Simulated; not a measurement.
# Fe2Cr4O8, PBE: a self-consistent calculation at fixed positions

Program: an electronic-structure code (development build), plane waves with its own PAW datasets. The cell is disordered. It was generated, and needn't be a real material.

## Input

Lengths are in Å, energies in eV and positions fractional. Keys for the starting density, mixing and convergence are left out.

```yaml
crystal:
  lattice:
    - [5.927621, 0.31919, -0.643633]
    - [0.214512, 5.543013, 0.191588]
    - [-1.354561, 0.413565, 4.692158]
  atoms:
    - { symbol: Fe, position: [0.305384, 0.088032, 0.547813] }
    - { symbol: Fe, position: [0.389775, 0.68311, 0.299714] }
    - { symbol: Cr, position: [0.002249, 0.659419, 0.436957] }
    - { symbol: Cr, position: [0.845285, 0.132151, 0.192885] }
    - { symbol: Cr, position: [0.765231, 0.90922, 0.710973] }
    - { symbol: Cr, position: [0.556467, 0.543216, 0.881011] }
    - { symbol: O, position: [0.979787, 0.551173, 0.007423] }
    - { symbol: O, position: [0.9836, 0.205348, 0.657091] }
    - { symbol: O, position: [0.161341, 0.891553, 0.836143] }
    - { symbol: O, position: [0.499983, 0.079829, 0.254548] }
    - { symbol: O, position: [0.553244, 0.910332, 0.005312] }
    - { symbol: O, position: [0.229864, 0.361073, 0.796387] }
    - { symbol: O, position: [0.187642, 0.125462, 0.049894] }
    - { symbol: O, position: [0.612258, 0.327601, 0.420241] }
kpoints:
  mp_grid: { grid: [4, 4, 4], shift: [0.5, 0.0, 0.5] }
magnetization:
  spin_polarized: false
scf:
  occupations: { method: fermi_dirac }
  lower_state_search: "off"
hamiltonian:
  pseudopotentials: { kind: paw }
  xc: pbe
basis:
  ecutwfc: 420
```

## Result

- Free energy: -26980.0981 eV per cell, -1927.1499 eV per atom (its zero depends on the PAW datasets)
- Energy extrapolated to zero smearing: -26979.7519 eV per cell
- Valence electrons: 136
- k-points at the start of the run: 32
- Spin: not polarised

Electrons near each atom are the smooth valence density's integral over a sphere (radii in Å: Fe 1.40, Cr 1.40, O 0.95). The spheres may overlap, only waves up to 11 Å⁻¹ are summed, and the values aren't ionic charges.

| Atom | Electrons |
|---|---|
| Fe 1 | 15.57 |
| Fe 2 | 15.36 |
| Cr 3 | 12.99 |
| Cr 4 | 13.21 |
| Cr 5 | 13.28 |
| Cr 6 | 13.06 |
| O 7 | 5.43 |
| O 8 | 5.50 |
| O 9 | 5.50 |
| O 10 | 5.54 |
| O 11 | 5.55 |
| O 12 | 5.50 |
| O 13 | 5.46 |
| O 14 | 5.45 |

Long-wave Fourier components of the smooth valence density, as its integral over the cell times exp(-iG·r), in electrons:

| h k l | d, Å | Re | Im |
|---|---|---|---|
| 1 0 0 | 5.487 | -5.25 | -4.78 |
| 0 1 0 | 5.466 | 14.0 | 4.12 |
| 0 0 1 | 4.495 | -6.14 | -0.98 |
| 1 0 -1 | 4.411 | -3.17 | 3.75 |
| 1 1 0 | 4.172 | 1.51 | -3.76 |
| 0 1 1 | 3.761 | -4.60 | 2.78 |
| 1 -1 0 | 3.629 | 3.21 | 5.00 |
| 1 -1 -1 | 3.496 | 1.39 | -11.2 |
| 1 1 -1 | 3.373 | 5.34 | 6.77 |
| 0 1 -1 | 3.240 | -6.64 | -2.16 |
| 1 0 1 | 2.962 | -3.84 | 12.6 |
| 2 0 -1 | 2.890 | -14.1 | -0.38 |
| 1 1 1 | 2.817 | 7.15 | -20.8 |
| 2 0 0 | 2.743 | 4.50 | 9.19 |

This state isn't known to be the ground state.
